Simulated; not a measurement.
# Nb2O6Li2, a composed functional: a self-consistent calculation at fixed positions

Program: an electronic-structure code (development build), plane waves with its own PAW datasets. The cell matches entry 2300665 of the Crystallography Open Database, at 1.049 times its volume per atom.

## Input

Lengths are in Å, energies in eV and positions fractional. Keys for the starting density, mixing and convergence are left out.

```yaml
crystal:
  lattice:
    - [2.617012, 4.532794, 0.0]
    - [-2.617012, 4.532794, 0.0]
    - [0.0, -3.021863, 4.699728]
  atoms:
    - { symbol: Nb, position: [6.0e-05, 6.0e-05, 0.00018] }
    - { symbol: Nb, position: [0.50006, 0.50006, 0.50018] }
    - { symbol: O, position: [0.11165, 0.35879, 0.19131] }
    - { symbol: O, position: [0.72087, 0.11165, 0.19131] }
    - { symbol: O, position: [0.35879, 0.72087, 0.19131] }
    - { symbol: O, position: [0.22087, 0.85879, 0.69131] }
    - { symbol: O, position: [0.85879, 0.61165, 0.69131] }
    - { symbol: O, position: [0.61165, 0.22087, 0.69131] }
    - { symbol: Li, position: [0.2803, 0.2803, 0.8409] }
    - { symbol: Li, position: [0.7803, 0.7803, 0.3409] }
kpoints:
  mp_grid: { grid: [3, 3, 2], shift: [0, 0, 0] }
magnetization:
  spin_polarized: false
scf:
  occupations: { method: fermi_dirac }
hamiltonian:
  pseudopotentials: { kind: paw }
  xc:
    exchange: pbe
    correlation: pbe
    exx: { coeff: 0.11, omega: 0.298 }
basis:
  ecutwfc: 420
```

## Result

The hybrid ran on the mesh above. Its free energy and density were then corrected to a 4×4×4 mesh, by adding the change that a PBE run showed between the two meshes.

- Free energy: -12930.5900 eV per cell, -1293.0590 eV per atom (its zero depends on the PAW datasets)
- Valence electrons: 68
- k-points at the start of the run: 8
- Spin: not polarised

Electrons near each atom are the smooth valence density's integral over a sphere (radii in Å: Nb 1.40, O 0.95, Li 1.40). The spheres may overlap, only waves up to 11 Å⁻¹ are summed, and the values aren't ionic charges.

| Atom | Electrons |
|---|---|
| Nb 1 | 11.87 |
| Nb 2 | 11.87 |
| O 3 | 5.76 |
| O 4 | 5.76 |
| O 5 | 5.76 |
| O 6 | 5.76 |
| O 7 | 5.76 |
| O 8 | 5.76 |
| Li 9 | 3.07 |
| Li 10 | 3.07 |

Long-wave Fourier components of the smooth valence density, as its integral over the cell times exp(-iG·r), in electrons:

| h k l | d, Å | Re | Im |
|---|---|---|---|
| 0 1 -1 | 3.813 | 16.4 | -3.57 |
| 1 1 0 | 3.813 | 16.4 | 3.57 |
| 1 0 -1 | 3.813 | 16.4 | -3.57 |
| 0 1 1 | 2.783 | 11.0 | -3.55 |
| 1 0 1 | 2.783 | 11.0 | -3.55 |
| 1 1 -2 | 2.783 | 11.0 | 3.55 |
| 1 2 -1 | 2.617 | 3.19 | 0.00 |
| 1 -1 0 | 2.617 | 3.19 | 0.00 |
| 2 1 -1 | 2.617 | 3.19 | 0.00 |
| 0 0 2 | 2.350 | -7.97 | -12.0 |
| 1 2 0 | 2.286 | 16.0 | 6.25 |
| 1 2 -2 | 2.286 | -16.0 | 6.25 |
| 2 1 0 | 2.286 | -16.0 | -6.25 |
| 2 1 -2 | 2.286 | 16.0 | -6.25 |

This state isn't known to be the ground state.
